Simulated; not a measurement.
# Sr2H2I2, a composed functional: a self-consistent calculation at fixed positions

Program: an electronic-structure code (development build), plane waves with its own PAW datasets. The cell is a known structure type with other elements put in, at an estimated volume, with no exact symmetry. It was generated, and needn't be a real material.

## Input

Lengths are in Å, energies in eV and positions fractional. Keys for the starting density, mixing and convergence are left out.

```yaml
crystal:
  lattice:
    - [4.59226114, 0.0966612, -0.16653364]
    - [0.0966612, 4.28918928, 0.06256503]
    - [-0.32194199, 0.1209495, 8.64094156]
  atoms:
    - { symbol: Sr, position: [0.038161, 0.464014, 0.19513] }
    - { symbol: Sr, position: [0.491497, 0.029419, 0.804969] }
    - { symbol: H, position: [0.036614, 0.04254, 0.992477] }
    - { symbol: H, position: [0.508529, 0.468244, 0.000336] }
    - { symbol: I, position: [0.03713, 0.540352, 0.70273] }
    - { symbol: I, position: [0.49189, 0.001603, 0.297233] }
kpoints:
  mp_grid: { grid: [4, 4, 2], shift: [0.5, 0.0, 0.5] }
magnetization:
  spin_polarized: false
scf:
  occupations: { method: fermi_dirac, width: 0.013 }
  lower_state_search: "off"
hamiltonian:
  pseudopotentials: { kind: paw }
  xc: { exchange: { rpbe: 0.7, rpw86: 0.3 }, correlation: lyp }
basis:
  ecutwfc: 420
```

## Result

- Free energy: -22218.4441 eV per cell, -3703.0740 eV per atom (its zero depends on the PAW datasets)
- Energy extrapolated to zero smearing: -22218.4441 eV per cell
- Valence electrons: 56
- k-points at the start of the run: 16
- Spin: not polarised

Electrons near each atom are the smooth valence density's integral over a sphere (radii in Å: Sr 1.40, H 0.66, I 1.40). The spheres may overlap, only waves up to 11 Å⁻¹ are summed, and the values aren't ionic charges.

| Atom | Electrons |
|---|---|
| Sr 1 | 8.01 |
| Sr 2 | 8.00 |
| H 3 | 0.64 |
| H 4 | 0.64 |
| I 5 | 15.22 |
| I 6 | 15.23 |

Long-wave Fourier components of the smooth valence density, as its integral over the cell times exp(-iG·r), in electrons:

| h k l | d, Å | Re | Im |
|---|---|---|---|
| 0 0 1 | 8.620 | -1.19 | 0.06 |
| 1 0 0 | 4.579 | -0.56 | -5.94 |
| 0 0 2 | 4.310 | -29.3 | 0.09 |
| 0 1 0 | 4.285 | 0.45 | 0.04 |
| 1 0 -1 | 4.175 | -1.13 | -12.3 |
| 1 0 1 | 3.925 | 1.11 | 12.6 |
| 0 1 1 | 3.885 | -3.41 | -14.3 |
| 0 1 -1 | 3.790 | 3.14 | 9.89 |
| 1 0 -2 | 3.262 | 2.01 | 22.0 |
| 1 1 0 | 3.202 | -28.4 | 4.99 |
| 0 1 2 | 3.087 | 1.10 | 16.6 |
| 1 -1 0 | 3.061 | -27.7 | -0.03 |
| 1 1 -1 | 3.030 | 9.57 | -2.56 |
| 1 0 2 | 3.028 | -1.26 | -13.8 |

This state isn't known to be the ground state.
